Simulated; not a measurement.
# Al10La4, r2SCAN: a self-consistent calculation at fixed positions

Program: an electronic-structure code (development build), plane waves with its own PAW datasets. The system is an isolated atom, molecule or cluster in a periodic box.

## Input

Lengths are in Å, energies in eV and positions fractional. Keys for the starting density, mixing and convergence are left out.

```yaml
crystal:
  lattice:
    - [15.814623, 0.0, 0.0]
    - [0.0, 15.814623, 0.0]
    - [0.0, 0.0, 15.814623]
  atoms:
    - { symbol: Al, position: [0.5, 0.5, 0.5] }
    - { symbol: La, position: [0.396542264, 0.396542264, 0.396542264] }
    - { symbol: Al, position: [0.5, 0.293084528, 0.5] }
    - { symbol: La, position: [0.603457736, 0.396542264, 0.603457736] }
    - { symbol: La, position: [0.396542264, 0.603457736, 0.603457736] }
    - { symbol: Al, position: [0.293084528, 0.5, 0.5] }
    - { symbol: Al, position: [0.5, 0.5, 0.706915472] }
    - { symbol: La, position: [0.603457736, 0.603457736, 0.396542264] }
    - { symbol: Al, position: [0.5, 0.706915472, 0.5] }
    - { symbol: Al, position: [0.5, 0.5, 0.293084528] }
    - { symbol: Al, position: [0.706915472, 0.5, 0.5] }
    - { symbol: Al, position: [0.706915472, 0.706915472, 0.5] }
    - { symbol: Al, position: [0.5, 0.293084528, 0.293084528] }
    - { symbol: Al, position: [0.293084528, 0.5, 0.293084528] }
kpoints:
  mp_grid: { grid: [1, 1, 1], shift: [0.0, 0.0, 0.0] }
magnetization:
  spin_polarized: false
scf:
  occupations: { method: fermi_dirac }
  lower_state_search: "off"
hamiltonian:
  pseudopotentials: { kind: paw }
  xc: r2scan
basis:
  ecutwfc: 500
```

## Result

- Free energy: -30441.0813 eV per cell, -2174.3630 eV per atom (its zero depends on the PAW datasets)
- Energy extrapolated to zero smearing: -30440.7293 eV per cell
- Valence electrons: 74
- k-points at the start of the run: 1
- Spin: not polarised

Electrons near each atom are the smooth valence density's integral over a sphere (radii in Å: Al 1.40, La 1.40). The spheres may overlap, only waves up to 11 Å⁻¹ are summed, and the values aren't ionic charges.

| Atom | Electrons |
|---|---|
| Al 1 | 2.16 |
| La 2 | 8.52 |
| Al 3 | 1.86 |
| La 4 | 8.39 |
| La 5 | 8.39 |
| Al 6 | 1.86 |
| Al 7 | 1.87 |
| La 8 | 8.45 |
| Al 9 | 1.86 |
| Al 10 | 1.86 |
| Al 11 | 1.86 |
| Al 12 | 1.67 |
| Al 13 | 1.67 |
| Al 14 | 1.67 |

Long-wave Fourier components of the smooth valence density, as its integral over the cell times exp(-iG·r), in electrons:

| h k l | d, Å | Re | Im |
|---|---|---|---|
| 0 0 1 | 15.815 | -53.7 | -5.59 |
| 0 1 0 | 15.815 | -53.6 | -0.04 |
| 1 0 0 | 15.815 | -53.6 | -0.04 |
| 0 1 1 | 11.183 | 35.7 | 1.35 |
| 0 1 -1 | 11.183 | 40.7 | -5.19 |
| 1 0 1 | 11.183 | 35.7 | 1.35 |
| 1 0 -1 | 11.183 | 40.7 | -5.19 |
| 1 1 0 | 11.183 | 35.5 | 3.83 |
| 1 -1 0 | 11.183 | 40.8 | 0.00 |
| 1 1 1 | 9.131 | -19.7 | 6.95 |
| 1 1 -1 | 9.131 | -29.1 | -6.93 |
| 1 -1 1 | 9.131 | -29.1 | -9.48 |
| 1 -1 -1 | 9.131 | -29.1 | 9.48 |
| 0 0 2 | 7.907 | 16.7 | 2.65 |

This state isn't known to be the ground state.
